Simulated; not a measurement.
# Ca2Al2F8O4, a composed functional: a self-consistent calculation at fixed positions

Program: an electronic-structure code (development build), plane waves with its own PAW datasets. The cell is strained, with displaced atoms. It was generated, and needn't be a real material.

## Input

Lengths are in Å, energies in eV and positions fractional. Keys for the starting density, mixing and convergence are left out.

```yaml
crystal:
  lattice:
    - [5.002602, -0.002333, 0.003357]
    - [-2.369606, 6.487191, 0.000171]
    - [-0.593313, -1.669776, 6.843156]
  atoms:
    - { symbol: Ca, position: [0.349802, 0.389951, 0.225278] }
    - { symbol: Ca, position: [0.647922, 0.607657, 0.777855] }
    - { symbol: Al, position: [0.996648, 0.824984, 0.335281] }
    - { symbol: Al, position: [0.015369, 0.174809, 0.667715] }
    - { symbol: F, position: [0.232542, 0.690759, 0.285803] }
    - { symbol: F, position: [0.769954, 0.31373, 0.702359] }
    - { symbol: F, position: [0.198996, 0.020201, 0.20484] }
    - { symbol: F, position: [0.810228, 0.988706, 0.797179] }
    - { symbol: F, position: [0.731921, 0.674288, 0.108677] }
    - { symbol: F, position: [0.263466, 0.320802, 0.880831] }
    - { symbol: F, position: [0.22644, 0.372105, 0.543012] }
    - { symbol: F, position: [0.770226, 0.626607, 0.461168] }
    - { symbol: O, position: [0.785668, 0.263195, 0.146181] }
    - { symbol: O, position: [0.206335, 0.742305, 0.851134] }
    - { symbol: O, position: [0.226147, 0.994706, 0.584603] }
    - { symbol: O, position: [0.785112, 0.998543, 0.408586] }
kpoints:
  mp_grid: { grid: [4, 3, 3], shift: [0.0, 0.0, 0.5] }
magnetization:
  spin_polarized: false
scf:
  occupations: { method: fermi_dirac }
  lower_state_search: "off"
hamiltonian:
  pseudopotentials: { kind: paw }
  xc: { exchange: { slater: 0.43, rpbe: 0.57 }, correlation: pbe }
basis:
  ecutwfc: 420
```

## Result

- Free energy: -13263.5595 eV per cell, -828.9725 eV per atom (its zero depends on the PAW datasets)
- Energy extrapolated to zero smearing: -13263.2239 eV per cell
- Valence electrons: 106
- k-points at the start of the run: 19
- Spin: not polarised

Electrons near each atom are the smooth valence density's integral over a sphere (radii in Å: Ca 1.40, Al 1.40, F 0.96, O 0.95). The spheres may overlap, only waves up to 11 Å⁻¹ are summed, and the values aren't ionic charges.

| Atom | Electrons |
|---|---|
| Ca 1 | 8.38 |
| Ca 2 | 8.41 |
| Al 3 | 4.19 |
| Al 4 | 4.35 |
| F 5 | 6.73 |
| F 6 | 6.71 |
| F 7 | 6.66 |
| F 8 | 6.68 |
| F 9 | 6.73 |
| F 10 | 6.77 |
| F 11 | 6.73 |
| F 12 | 6.72 |
| O 13 | 5.13 |
| O 14 | 5.12 |
| O 15 | 5.40 |
| O 16 | 5.39 |

Long-wave Fourier components of the smooth valence density, as its integral over the cell times exp(-iG·r), in electrons:

| h k l | d, Å | Re | Im |
|---|---|---|---|
| 0 0 1 | 6.844 | -4.58 | 0.20 |
| 0 1 0 | 6.302 | -7.57 | -0.28 |
| 0 1 -1 | 5.304 | -7.50 | 0.65 |
| 1 0 0 | 4.636 | 4.73 | -0.29 |
| 1 -1 0 | 4.636 | 20.0 | -0.64 |
| 0 1 1 | 4.170 | 2.14 | -0.02 |
| 1 0 -1 | 4.165 | 5.44 | -0.26 |
| 1 -1 1 | 3.860 | -3.72 | 0.28 |
| 1 -1 -1 | 3.817 | 4.45 | -0.19 |
| 1 0 1 | 3.578 | -12.9 | 0.64 |
| 0 0 2 | 3.422 | -18.7 | -0.40 |
| 0 1 -2 | 3.359 | 11.4 | -0.27 |
| 1 1 0 | 3.213 | 4.04 | -0.79 |
| 1 -2 0 | 3.212 | -17.6 | 0.34 |

This state isn't known to be the ground state.
